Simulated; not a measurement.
# C2H6, PBE: a self-consistent calculation at fixed positions

Program: an electronic-structure code (development build), plane waves with its own PAW datasets. The system is an isolated atom, molecule or cluster in a periodic box.

## Input

Lengths are in Å, energies in eV and positions fractional. Keys for the starting density, mixing and convergence are left out.

```yaml
crystal:
  lattice:
    - [14.478208, 0.0, 0.0]
    - [0.0, 14.957879, 0.0]
    - [0.0, 0.0, 14.93334]
  atoms:
    - { symbol: C, position: [0.515811837, 0.547602428, 0.472760907] }
    - { symbol: C, position: [0.487074907, 0.465704567, 0.53713497] }
    - { symbol: H, position: [0.488311248, 0.599769044, 0.49709106] }
    - { symbol: H, position: [0.487735292, 0.52829239, 0.40088861] }
    - { symbol: H, position: [0.58650918, 0.54401967, 0.466275641] }
    - { symbol: H, position: [0.41349082, 0.458216834, 0.538135466] }
    - { symbol: H, position: [0.519369704, 0.400230956, 0.512735865] }
    - { symbol: H, position: [0.517418387, 0.48367228, 0.59911139] }
kpoints:
  mp_grid: { grid: [1, 1, 1], shift: [0.0, 0.0, 0.0] }
magnetization:
  spin_polarized: false
scf:
  occupations: { method: fermi_dirac }
  lower_state_search: "off"
hamiltonian:
  pseudopotentials: { kind: paw }
  xc: pbe
basis:
  ecutwfc: 420
```

## Result

- Free energy: -597.9348 eV per cell, -74.7418 eV per atom (its zero depends on the PAW datasets)
- Energy extrapolated to zero smearing: -597.9348 eV per cell
- Valence electrons: 14
- k-points at the start of the run: 1
- Spin: not polarised

Electrons near each atom are the smooth valence density's integral over a sphere (radii in Å: C 1.06, H 0.66). The spheres may overlap, only waves up to 11 Å⁻¹ are summed, and the values aren't ionic charges.

| Atom | Electrons |
|---|---|
| C 1 | 4.66 |
| C 2 | 4.53 |
| H 3 | 1.08 |
| H 4 | 0.78 |
| H 5 | 0.96 |
| H 6 | 0.90 |
| H 7 | 0.82 |
| H 8 | 0.92 |

Long-wave Fourier components of the smooth valence density, as its integral over the cell times exp(-iG·r), in electrons:

| h k l | d, Å | Re | Im |
|---|---|---|---|
| 0 1 0 | 14.958 | -13.0 | 0.40 |
| 0 0 1 | 14.933 | -13.1 | 0.32 |
| 1 0 0 | 14.478 | -13.4 | 0.14 |
| 0 1 1 | 10.568 | 12.9 | -0.70 |
| 0 1 -1 | 10.568 | 11.4 | -0.07 |
| 1 1 0 | 10.403 | 12.1 | -0.51 |
| 1 -1 0 | 10.403 | 12.7 | 0.27 |
| 1 0 1 | 10.395 | 12.8 | -0.45 |
| 1 0 -1 | 10.395 | 12.3 | 0.16 |
| 1 1 1 | 8.536 | -12.3 | 0.81 |
| 1 1 -1 | 8.536 | -10.4 | 0.19 |
| 1 -1 1 | 8.536 | -11.5 | 0.05 |
| 1 -1 -1 | 8.536 | -12.4 | -0.56 |
| 0 2 0 | 7.479 | 10.3 | -0.69 |

This state isn't known to be the ground state.
